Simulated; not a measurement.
# Rh2Zr2, PBE with spin-orbit coupling: a self-consistent calculation at fixed positions

Program: an electronic-structure code (development build), plane waves with its own PAW datasets. The cell is a known structure type with other elements put in, at an estimated volume. It was generated, and needn't be a real material.

## Input

Lengths are in Å, energies in eV and positions fractional. Keys for the starting density, mixing and convergence are left out.

```yaml
crystal:
  lattice:
    - [0.0, 2.50223474, 2.50223474]
    - [5.00446948, 0.0, 5.00446948]
    - [2.50223474, 2.50223474, 0.0]
  atoms:
    - { symbol: Rh, position: [0.0, 0.0, 0.0], spin: 1, spin_axis: [0.70711, 0.70711, 0.0] }
    - { symbol: Rh, position: [0.0, 0.5, 0.0], spin: 1, spin_axis: [0.70711, 0.70711, 0.0] }
    - { symbol: Zr, position: [0.5, 0.25, 0.5] }
    - { symbol: Zr, position: [0.5, 0.75, 0.5] }
kpoints:
  mp_grid: { grid: [6, 3, 6], shift: [0.0, 0.5, 0.0] }
magnetization:
  noncollinear: true
  spin_orbit: true
scf:
  occupations: { method: fermi_dirac }
hamiltonian:
  pseudopotentials: { kind: paw_fr }
  xc: pbe
basis:
  ecutwfc: 420
```

## Result

- Free energy: -21178.8765 eV per cell, -5294.7191 eV per atom (its zero depends on the PAW datasets)
- Energy extrapolated to zero smearing: -21178.8551 eV per cell
- Valence electrons: 58
- k-points at the start of the run: 34
- Spin: spinor wavefunctions, with every site's spin moment under 0.01 μB

Electrons near each atom are the smooth valence density's integral over a sphere (radii in Å: Rh 1.40, Zr 1.40). The spheres may overlap, only waves up to 11 Å⁻¹ are summed, and the values aren't ionic charges.

| Atom | Electrons |
|---|---|
| Rh 1 | 16.94 |
| Rh 2 | 16.94 |
| Zr 3 | 10.68 |
| Zr 4 | 10.68 |

Long-wave Fourier components of the smooth valence density, as its integral over the cell times exp(-iG·r), in electrons:

| h k l | d, Å | Re | Im |
|---|---|---|---|
| 0 0 1 | 2.889 | 9.44 | 0.00 |
| 0 2 0 | 2.889 | 9.42 | 0.00 |
| 1 0 0 | 2.889 | 9.44 | 0.00 |
| 1 2 1 | 2.889 | 9.44 | 0.00 |
| 0 2 1 | 2.502 | 27.3 | 0.00 |
| 1 0 1 | 2.502 | 27.3 | 0.00 |
| 1 2 0 | 2.502 | 27.3 | 0.00 |
| 0 2 -1 | 1.769 | 15.5 | 0.00 |
| 1 0 -1 | 1.769 | 15.5 | 0.00 |
| 1 2 2 | 1.769 | 15.5 | 0.00 |
| 1 4 1 | 1.769 | 15.5 | 0.00 |
| 1 -2 0 | 1.769 | 15.5 | 0.00 |
| 2 2 1 | 1.769 | 15.5 | 0.00 |
| 0 2 2 | 1.509 | 4.70 | 0.00 |

This state isn't known to be the ground state.
